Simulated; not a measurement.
# Cs2Mn2P2F2, PBE +U: a self-consistent calculation at fixed positions

Program: an electronic-structure code (development build), plane waves with its own PAW datasets. The cell is a known structure type with other elements put in, then strained and with its atoms displaced. It was generated, and needn't be a real material.

## Input

Lengths are in Å, energies in eV and positions fractional. Keys for the starting density, mixing and convergence are left out.

```yaml
crystal:
  lattice:
    - [4.53558, 0.023119, 0.016255]
    - [0.023119, 4.457098, -0.050485]
    - [0.036965, -0.114806, 10.151916]
  atoms:
    - { symbol: Cs, position: [0.260754, 0.197052, 0.344993] }
    - { symbol: Cs, position: [0.772487, 0.777274, 0.679095] }
    - { symbol: Mn, position: [0.221593, 0.724578, 0.978972] }
    - { symbol: Mn, position: [0.775978, 0.22969, 0.017413] }
    - { symbol: P, position: [0.739258, 0.795023, 0.177559] }
    - { symbol: P, position: [0.30287, 0.174461, 0.85679] }
    - { symbol: F, position: [0.238813, 0.786863, 0.490105] }
    - { symbol: F, position: [0.735362, 0.285638, 0.507571] }
kpoints:
  mp_grid: { grid: [4, 4, 2], shift: [0.0, 0.5, 0.0] }
magnetization:
  spin_polarized: true
scf:
  occupations: { method: fermi_dirac }
hamiltonian:
  pseudopotentials: { kind: paw }
  xc: pbe
  hubbard:
    projectors: all-electron-ortho-atomic
    sites: [{ species: Mn, l: d, u_eff: 1.32 }]
basis:
  ecutwfc: 420
```

## Result

- Free energy: -22266.4266 eV per cell, -2783.3033 eV per atom (its zero depends on the PAW datasets)
- Energy extrapolated to zero smearing: -22266.3721 eV per cell
- Valence electrons: 72
- k-points at the start of the run: 16
- Spin: collinear
- Total spin moment of the cell: about 8.0 μB

Electrons near each atom are the smooth valence density's integral over a sphere (radii in Å: Cs 1.40, Mn 1.40, P 1.39, F 0.96). The spheres may overlap, only waves up to 11 Å⁻¹ are summed, and the values aren't ionic charges. The spin moments are the program's own, from other spheres that don't overlap.

| Atom | Electrons | Spin moment, μB |
|---|---|---|
| Cs 1 | 6.73 | -0.02 |
| Cs 2 | 6.70 | 0.00 |
| Mn 3 | 13.84 | 4.09 |
| Mn 4 | 13.79 | 4.18 |
| P 5 | 4.07 | -0.42 |
| P 6 | 4.31 | -0.20 |
| F 7 | 6.66 | -0.06 |
| F 8 | 6.64 | -0.06 |

Long-wave Fourier components of the smooth valence density, as its integral over the cell times exp(-iG·r), in electrons:

| h k l | d, Å | Re | Im |
|---|---|---|---|
| 0 0 1 | 10.150 | 11.4 | 0.28 |
| 0 0 2 | 5.075 | 29.3 | 2.34 |
| 1 0 0 | 4.535 | 3.18 | 0.08 |
| 0 1 0 | 4.456 | 4.65 | 0.26 |
| 1 0 1 | 4.152 | 1.82 | 0.58 |
| 1 0 -1 | 4.129 | 4.91 | -0.07 |
| 0 1 -1 | 4.115 | 5.51 | 0.85 |
| 0 1 1 | 4.046 | -6.13 | -0.72 |
| 1 0 2 | 3.394 | 20.2 | -2.66 |
| 0 1 -2 | 3.387 | -4.98 | -2.67 |
| 0 0 3 | 3.383 | 12.0 | 0.19 |
| 1 0 -2 | 3.369 | -13.1 | -0.59 |
| 0 1 2 | 3.311 | 1.37 | -1.33 |
| 1 1 0 | 3.195 | 21.6 | 1.78 |

This state isn't known to be the ground state.
